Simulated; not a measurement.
# O2CaPd2, r2SCAN +U: a self-consistent calculation at fixed positions

Program: an electronic-structure code (development build), plane waves with its own PAW datasets. The cell is a known structure type with other elements put in, at an estimated volume. It was generated, and needn't be a real material.

## Input

Lengths are in Å, energies in eV and positions fractional. Keys for the starting density, mixing and convergence are left out.

```yaml
crystal:
  lattice:
    - [0.0, 3.987572, 0.0]
    - [3.987572, 0.0, 0.0]
    - [1.993786, 1.993786, -4.568592]
  atoms:
    - { symbol: O, position: [0.375, 0.375, 0.25] }
    - { symbol: O, position: [0.625, 0.625, 0.75] }
    - { symbol: Ca, position: [0.0, 0.0, 0.0] }
    - { symbol: Pd, position: [0.75, 0.25, 0.5] }
    - { symbol: Pd, position: [0.25, 0.75, 0.5] }
kpoints:
  mp_grid: { grid: [5, 5, 4], shift: [0.5, 0.5, 0.0] }
magnetization:
  spin_polarized: false
scf:
  occupations: { method: gaussian, width: 0.0891 }
  lower_state_search: "off"
hamiltonian:
  pseudopotentials: { kind: paw }
  xc: r2scan
  hubbard:
    projectors: all-electron-ortho-atomic
    sites: [{ species: Pd, l: d, u_eff: 3.6 }]
basis:
  ecutwfc: 500
```

## Result

- Free energy: -16924.7890 eV per cell, -3384.9578 eV per atom (its zero depends on the PAW datasets)
- Energy extrapolated to zero smearing: -16924.7783 eV per cell
- Valence electrons: 58
- k-points at the start of the run: 33
- Spin: not polarised

Electrons near each atom are the smooth valence density's integral over a sphere (radii in Å: O 0.95, Ca 1.40, Pd 1.40). The spheres may overlap, only waves up to 11 Å⁻¹ are summed, and the values aren't ionic charges.

| Atom | Electrons |
|---|---|
| O 1 | 5.45 |
| O 2 | 5.45 |
| Ca 3 | 8.35 |
| Pd 4 | 17.38 |
| Pd 5 | 17.38 |

Eigenvalues of the Hubbard occupation matrices (for one spin):

- Pd 4 4d: 0.87 0.94 0.94 0.97 0.99
- Pd 5 4d: 0.87 0.94 0.94 0.97 0.99

Long-wave Fourier components of the smooth valence density, as its integral over the cell times exp(-iG·r), in electrons:

| h k l | d, Å | Re | Im |
|---|---|---|---|
| 0 0 1 | 4.569 | -22.3 | 0.00 |
| 0 1 0 | 3.655 | -0.55 | 0.00 |
| 0 1 1 | 3.655 | -0.55 | 0.00 |
| 1 0 0 | 3.655 | -0.55 | 0.00 |
| 1 0 1 | 3.655 | -0.55 | 0.00 |
| 1 1 1 | 2.820 | -8.57 | 0.00 |
| 1 -1 0 | 2.820 | -8.57 | 0.00 |
| 0 1 -1 | 2.420 | 9.68 | 0.00 |
| 1 0 -1 | 2.420 | 9.68 | 0.00 |
| 0 1 2 | 2.420 | 9.68 | 0.00 |
| 1 0 2 | 2.420 | 9.68 | 0.00 |
| 1 1 0 | 2.399 | 23.6 | 0.00 |
| 1 1 2 | 2.399 | 23.6 | 0.00 |
| 1 -1 1 | 2.399 | 23.6 | 0.00 |

This state isn't known to be the ground state.
